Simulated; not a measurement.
# Sr2NBr, r2SCAN: a self-consistent calculation at fixed positions

Program: an electronic-structure code (development build), plane waves with its own PAW datasets. The cell is disordered. It was generated, and needn't be a real material.

## Input

Lengths are in Å, energies in eV and positions fractional. Keys for the starting density, mixing and convergence are left out.

```yaml
crystal:
  lattice:
    - [4.40088, -0.534965, -0.481682]
    - [-0.161947, 5.128201, -0.547939]
    - [-0.869517, -0.105032, 4.940179]
  atoms:
    - { symbol: Sr, position: [0.40366, 0.067329, 0.861787] }
    - { symbol: Sr, position: [0.937555, 0.668221, 0.172892] }
    - { symbol: "N", position: [0.066405, 0.207181, 0.368796] }
    - { symbol: Br, position: [0.533575, 0.525777, 0.554243] }
kpoints:
  mp_grid: { grid: [4, 4, 4], shift: [0.5, 0.0, 0.5] }
magnetization:
  spin_polarized: false
scf:
  occupations: { method: fermi_dirac }
  lower_state_search: "off"
hamiltonian:
  pseudopotentials: { kind: paw }
  xc: r2scan
basis:
  ecutwfc: 500
```

## Result

- Free energy: -10288.8568 eV per cell, -2572.2142 eV per atom (its zero depends on the PAW datasets)
- Energy extrapolated to zero smearing: -10288.8256 eV per cell
- Valence electrons: 32
- k-points at the start of the run: 32
- Spin: not polarised

Electrons near each atom are the smooth valence density's integral over a sphere (radii in Å: Sr 1.40, N 1.02, Br 1.40). The spheres may overlap, only waves up to 11 Å⁻¹ are summed, and the values aren't ionic charges.

| Atom | Electrons |
|---|---|
| Sr 1 | 8.01 |
| Sr 2 | 8.08 |
| N 3 | 4.51 |
| Br 4 | 6.18 |

Long-wave Fourier components of the smooth valence density, as the integral over the cell of the density times exp(-iG·r), in electrons:

| h k l | d, Å | Re | Im |
|---|---|---|---|
| 0 1 0 | 5.039 | -0.74 | -0.37 |
| 0 0 1 | 4.757 | -0.23 | -2.59 |
| 1 0 0 | 4.218 | 0.43 | -1.84 |
| 0 1 -1 | 3.787 | 1.98 | -1.50 |
| 1 0 -1 | 3.757 | -2.38 | 11.7 |
| 1 -1 0 | 3.565 | 2.78 | -7.32 |
| 0 1 1 | 3.204 | 6.60 | 6.28 |
| 1 -1 -1 | 3.055 | -7.07 | -4.60 |
| 1 1 0 | 2.981 | -6.06 | -2.61 |
| 1 1 -1 | 2.971 | -7.70 | 3.14 |
| 1 0 1 | 2.774 | 1.96 | -9.51 |
| 1 -1 1 | 2.686 | -4.11 | -7.34 |
| 0 2 0 | 2.520 | 0.00 | -8.11 |
| 1 0 -2 | 2.398 | -6.91 | 2.02 |

This state isn't known to be the ground state.
